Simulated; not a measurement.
# LuAl8Fe4, PBE: a self-consistent calculation at fixed positions

Program: an electronic-structure code (development build), plane waves with its own PAW datasets. The cell is strained, with displaced atoms. It was generated, and needn't be a real material.

## Input

Lengths are in Å, energies in eV and positions fractional. Keys for the starting density, mixing and convergence are left out.

```yaml
crystal:
  lattice:
    - [0.14402, -0.068013, 5.017176]
    - [4.496611, -4.375171, 2.691982]
    - [4.211629, 4.23421, -2.442847]
  atoms:
    - { symbol: Lu, position: [0.999143, 0.00614, 0.013313] }
    - { symbol: Al, position: [0.505836, 0.789871, 0.796108] }
    - { symbol: Al, position: [0.281572, 0.215326, 0.773184] }
    - { symbol: Al, position: [0.472284, 0.230421, 0.210623] }
    - { symbol: Al, position: [0.713344, 0.772967, 0.224683] }
    - { symbol: Al, position: [0.996296, 0.343847, 0.335087] }
    - { symbol: Al, position: [0.331511, 0.66795, 0.331562] }
    - { symbol: Al, position: [0.983551, 0.686749, 0.657443] }
    - { symbol: Al, position: [0.668221, 0.351426, 0.666661] }
    - { symbol: Fe, position: [0.480949, 0.007349, 0.50854] }
    - { symbol: Fe, position: [0.503207, 0.49058, 0.008212] }
    - { symbol: Fe, position: [0.995306, 0.001741, 0.499736] }
    - { symbol: Fe, position: [0.020463, 0.497126, 0.014846] }
kpoints:
  mp_grid: { grid: [4, 3, 3], shift: [0.5, 0.0, 0.5] }
magnetization:
  spin_polarized: false
scf:
  occupations: { method: fermi_dirac }
  lower_state_search: "off"
hamiltonian:
  pseudopotentials: { kind: paw }
  xc: pbe
basis:
  ecutwfc: 420
```

## Result

- Free energy: -36958.5759 eV per cell, -2842.9674 eV per atom (its zero depends on the PAW datasets)
- Energy extrapolated to zero smearing: -36958.3388 eV per cell
- Valence electrons: 113
- k-points at the start of the run: 18
- Spin: not polarised

Electrons near each atom are the smooth valence density's integral over a sphere (radii in Å: Lu 1.40, Al 1.40, Fe 1.40). The spheres may overlap, only waves up to 11 Å⁻¹ are summed, and the values aren't ionic charges.

| Atom | Electrons |
|---|---|
| Lu 1 | 22.98 |
| Al 2 | 2.48 |
| Al 3 | 2.55 |
| Al 4 | 2.60 |
| Al 5 | 2.51 |
| Al 6 | 2.40 |
| Al 7 | 2.37 |
| Al 8 | 2.31 |
| Al 9 | 2.25 |
| Fe 10 | 16.11 |
| Fe 11 | 16.06 |
| Fe 12 | 16.01 |
| Fe 13 | 16.16 |

Long-wave Fourier components of the smooth valence density, as its integral over the cell times exp(-iG·r), in electrons:

| h k l | d, Å | Re | Im |
|---|---|---|---|
| 0 1 0 | 6.189 | 19.8 | -2.55 |
| 0 0 1 | 5.997 | 19.8 | -3.33 |
| 1 1 0 | 4.451 | 18.3 | 0.31 |
| 1 1 -1 | 4.370 | 18.4 | 3.84 |
| 0 1 1 | 4.347 | -32.2 | 0.21 |
| 1 0 0 | 4.272 | 18.4 | -2.60 |
| 0 1 -1 | 4.268 | -31.9 | -2.51 |
| 1 0 -1 | 4.238 | 18.2 | 2.74 |
| 1 2 0 | 3.188 | 17.3 | -3.68 |
| 1 2 -1 | 3.143 | 17.7 | -0.37 |
| 1 1 1 | 3.098 | 17.4 | 0.18 |
| 0 2 0 | 3.095 | 60.6 | -0.58 |
| 1 0 1 | 3.022 | 16.3 | -2.74 |
| 1 1 -2 | 3.017 | 16.9 | 1.27 |

This state isn't known to be the ground state.
